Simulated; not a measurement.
# Ca2H2Br2, PBE: a self-consistent calculation at fixed positions

Program: an electronic-structure code (development build), plane waves with its own PAW datasets. The cell matches entry 9009166 of the Crystallography Open Database, at 1.005 times its volume per atom.

## Input

Lengths are in Å, energies in eV and positions fractional. Keys for the starting density, mixing and convergence are left out.

```yaml
crystal:
  lattice:
    - [3.864526, 0.0, 0.0]
    - [0.0, 3.864526, 0.0]
    - [0.0, 0.0, 7.924381]
  atoms:
    - { symbol: Ca, position: [0.0, 0.5, 0.14] }
    - { symbol: Ca, position: [0.5, 0.0, 0.86] }
    - { symbol: H, position: [0.0, 0.0, 0.0] }
    - { symbol: H, position: [0.5, 0.5, 0.0] }
    - { symbol: Br, position: [0.0, 0.5, 0.67] }
    - { symbol: Br, position: [0.5, 0.0, 0.33] }
kpoints:
  mp_grid: { grid: [5, 5, 3], shift: [0.0, 0.0, 0.5] }
magnetization:
  spin_polarized: false
scf:
  occupations: { method: fermi_dirac }
  lower_state_search: "off"
hamiltonian:
  pseudopotentials: { kind: paw }
  xc: pbe
basis:
  ecutwfc: 420
```

## Result

- Free energy: -9239.6484 eV per cell, -1539.9414 eV per atom (its zero depends on the PAW datasets)
- Energy extrapolated to zero smearing: -9239.6484 eV per cell
- Valence electrons: 36
- k-points at the start of the run: 12
- Spin: not polarised

Electrons near each atom are the smooth valence density's integral over a sphere (radii in Å: Ca 1.40, H 0.66, Br 1.40). The spheres may overlap, only waves up to 11 Å⁻¹ are summed, and the values aren't ionic charges.

| Atom | Electrons |
|---|---|
| Ca 1 | 8.45 |
| Ca 2 | 8.45 |
| H 3 | 0.70 |
| H 4 | 0.70 |
| Br 5 | 6.09 |
| Br 6 | 6.09 |

Long-wave Fourier components of the smooth valence density, as its integral over the cell times exp(-iG·r), in electrons:

| h k l | d, Å | Re | Im |
|---|---|---|---|
| 0 0 1 | 7.924 | 7.33 | 0.00 |
| 0 0 2 | 3.962 | -5.25 | 0.00 |
| 0 1 1 | 3.474 | 0.00 | 3.16 |
| 0 1 -1 | 3.474 | 0.00 | -3.16 |
| 1 0 1 | 3.474 | 0.00 | -3.16 |
| 1 0 -1 | 3.474 | 0.00 | 3.16 |
| 0 1 2 | 2.767 | 0.00 | 14.4 |
| 0 1 -2 | 2.767 | 0.00 | -14.4 |
| 1 0 2 | 2.767 | 0.00 | -14.4 |
| 1 0 -2 | 2.767 | 0.00 | 14.4 |
| 1 1 0 | 2.733 | -13.5 | 0.00 |
| 1 -1 0 | 2.733 | -13.5 | 0.00 |
| 0 0 3 | 2.642 | -3.12 | 0.00 |
| 1 1 1 | 2.583 | -2.90 | 0.00 |

This state isn't known to be the ground state.
